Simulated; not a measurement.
# AsH2, r2SCAN: a self-consistent calculation at fixed positions

Program: an electronic-structure code (development build), plane waves with its own PAW datasets. The system is an isolated atom, molecule or cluster in a periodic box.

## Input

Lengths are in Å, energies in eV and positions fractional. Keys for the starting density, mixing and convergence are left out.

```yaml
crystal:
  lattice:
    - [8.715061, 0.0, 0.0]
    - [0.0, 10.992514, 0.0]
    - [0.0, 0.0, 9.769011]
  atoms:
    - { symbol: As, position: [0.503422156, 0.520211823, 0.435161329], spin: 1.0 }
    - { symbol: H, position: [0.469470436, 0.595535527, 0.564838671] }
    - { symbol: H, position: [0.530529564, 0.404464473, 0.505216391] }
kpoints:
  mp_grid: { grid: [1, 1, 1], shift: [0.0, 0.0, 0.0] }
magnetization:
  spin_polarized: true
scf:
  occupations: { method: cold, width: 0.0496 }
hamiltonian:
  pseudopotentials: { kind: paw }
  xc: r2scan
basis:
  ecutwfc: 500
```

## Result

- Free energy: -4894.9956 eV per cell, -1631.6652 eV per atom (its zero depends on the PAW datasets)
- Energy extrapolated to zero smearing: -4894.9956 eV per cell
- Valence electrons: 17
- k-points at the start of the run: 1
- Spin: collinear
- Total spin moment of the cell: about 1.0 μB

Electrons near each atom are the smooth valence density's integral over a sphere (radii in Å: As 1.40, H 0.66). The spheres may overlap, only waves up to 11 Å⁻¹ are summed, and the values aren't ionic charges. The spin moments are the program's own, from other spheres that don't overlap.

| Atom | Electrons | Spin moment, μB |
|---|---|---|
| As 1 | 14.17 | 0.06 |
| H 2 | 0.68 | -0.01 |
| H 3 | 0.74 | -0.01 |

Long-wave Fourier components of the smooth valence density, as its integral over the cell times exp(-iG·r), in electrons:

| h k l | d, Å | Re | Im |
|---|---|---|---|
| 0 1 0 | 10.992 | -16.0 | 1.85 |
| 0 0 1 | 9.769 | -14.9 | -5.29 |
| 1 0 0 | 8.715 | -16.0 | 0.30 |
| 0 1 1 | 7.302 | 14.6 | 3.57 |
| 0 1 -1 | 7.302 | 13.5 | -6.70 |
| 1 1 0 | 6.829 | 15.2 | -2.03 |
| 1 -1 0 | 6.829 | 14.9 | 1.46 |
| 1 0 1 | 6.503 | 14.3 | 4.72 |
| 1 0 -1 | 6.503 | 13.9 | -5.28 |
| 1 1 1 | 5.597 | -14.1 | -3.05 |
| 1 1 -1 | 5.597 | -12.8 | 6.56 |
| 1 -1 1 | 5.597 | -12.8 | -6.14 |
| 1 -1 -1 | 5.597 | -13.5 | 3.71 |
| 0 2 0 | 5.496 | 13.3 | -3.32 |

This state isn't known to be the ground state.
